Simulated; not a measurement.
# Tl2Ti2P2Se10, a composed functional: a self-consistent calculation at fixed positions

Program: an electronic-structure code (development build), plane waves with its own PAW datasets. The cell is a known structure type with other elements put in, at an estimated volume. It was generated, and needn't be a real material.

## Input

Lengths are in Å, energies in eV and positions fractional. Keys for the starting density, mixing and convergence are left out.

```yaml
crystal:
  lattice:
    - [6.45792, 0.0, 0.0]
    - [-0.245345, 7.29577, 0.0]
    - [-1.240744, -2.656706, 8.872755]
  atoms:
    - { symbol: Tl, position: [0.27458, 0.31594, 0.5471] }
    - { symbol: Tl, position: [0.72542, 0.68406, 0.4529] }
    - { symbol: Ti, position: [0.5022, 0.2762, 0.0009] }
    - { symbol: Ti, position: [0.4978, 0.7238, 0.9991] }
    - { symbol: P, position: [0.723, 0.1032, 0.2715] }
    - { symbol: P, position: [0.277, 0.8968, 0.7285] }
    - { symbol: Se, position: [0.3971, 0.0609, 0.1752] }
    - { symbol: Se, position: [0.6029, 0.9391, 0.8248] }
    - { symbol: Se, position: [0.333, 0.5428, 0.1337] }
    - { symbol: Se, position: [0.667, 0.4572, 0.8663] }
    - { symbol: Se, position: [0.8451, 0.3081, 0.1759] }
    - { symbol: Se, position: [0.1549, 0.6919, 0.8241] }
    - { symbol: Se, position: [0.1579, 0.1655, 0.8291] }
    - { symbol: Se, position: [0.8421, 0.8345, 0.1709] }
    - { symbol: Se, position: [0.7732, 0.185, 0.5029] }
    - { symbol: Se, position: [0.2268, 0.815, 0.4971] }
kpoints:
  mp_grid: { grid: [3, 3, 2], shift: [0.5, 0.5, 0.0] }
magnetization:
  spin_polarized: false
scf:
  occupations: { method: fermi_dirac, width: 0.0123 }
  lower_state_search: "off"
hamiltonian:
  pseudopotentials: { kind: paw }
  xc:
    exchange: { pbe: { weight: 1.0, kappa: 0.857, mu: 0.1549 } }
    correlation: pbe
basis:
  ecutwfc: 420
```

## Result

- Free energy: -83482.1072 eV per cell, -5217.6317 eV per atom (its zero depends on the PAW datasets)
- Energy extrapolated to zero smearing: -83482.1072 eV per cell
- Valence electrons: 220
- k-points at the start of the run: 10
- Spin: not polarised

Electrons near each atom are the smooth valence density's integral over a sphere (radii in Å: Tl 1.40, Ti 1.40, P 1.39, Se 1.40). The spheres may overlap, only waves up to 11 Å⁻¹ are summed, and the values aren't ionic charges.

| Atom | Electrons |
|---|---|
| Tl 1 | 11.12 |
| Tl 2 | 11.12 |
| Ti 3 | 11.09 |
| Ti 4 | 11.09 |
| P 5 | 5.63 |
| P 6 | 5.63 |
| Se 7 | 15.20 |
| Se 8 | 15.20 |
| Se 9 | 15.11 |
| Se 10 | 15.11 |
| Se 11 | 15.20 |
| Se 12 | 15.20 |
| Se 13 | 15.19 |
| Se 14 | 15.19 |
| Se 15 | 15.20 |
| Se 16 | 15.20 |

Long-wave Fourier components of the smooth valence density, as its integral over the cell times exp(-iG·r), in electrons:

| h k l | d, Å | Re | Im |
|---|---|---|---|
| 0 0 1 | 8.873 | 30.1 | 0.00 |
| 0 1 0 | 6.989 | 8.88 | 0.00 |
| 0 1 -1 | 6.465 | -6.98 | 0.00 |
| 1 0 0 | 6.383 | -26.8 | 0.00 |
| 1 0 -1 | 5.589 | -46.9 | 0.00 |
| 1 -1 0 | 4.898 | -12.4 | 0.00 |
| 0 1 1 | 4.855 | -15.0 | 0.00 |
| 1 0 1 | 4.852 | -5.45 | 0.00 |
| 1 1 -1 | 4.634 | -16.8 | 0.00 |
| 1 1 0 | 4.548 | 12.5 | 0.00 |
| 1 -1 1 | 4.456 | 13.4 | 0.00 |
| 0 0 2 | 4.436 | 6.23 | 0.00 |
| 0 1 -2 | 4.353 | -5.17 | 0.00 |
| 1 -1 -1 | 4.138 | 2.66 | 0.00 |

This state isn't known to be the ground state.
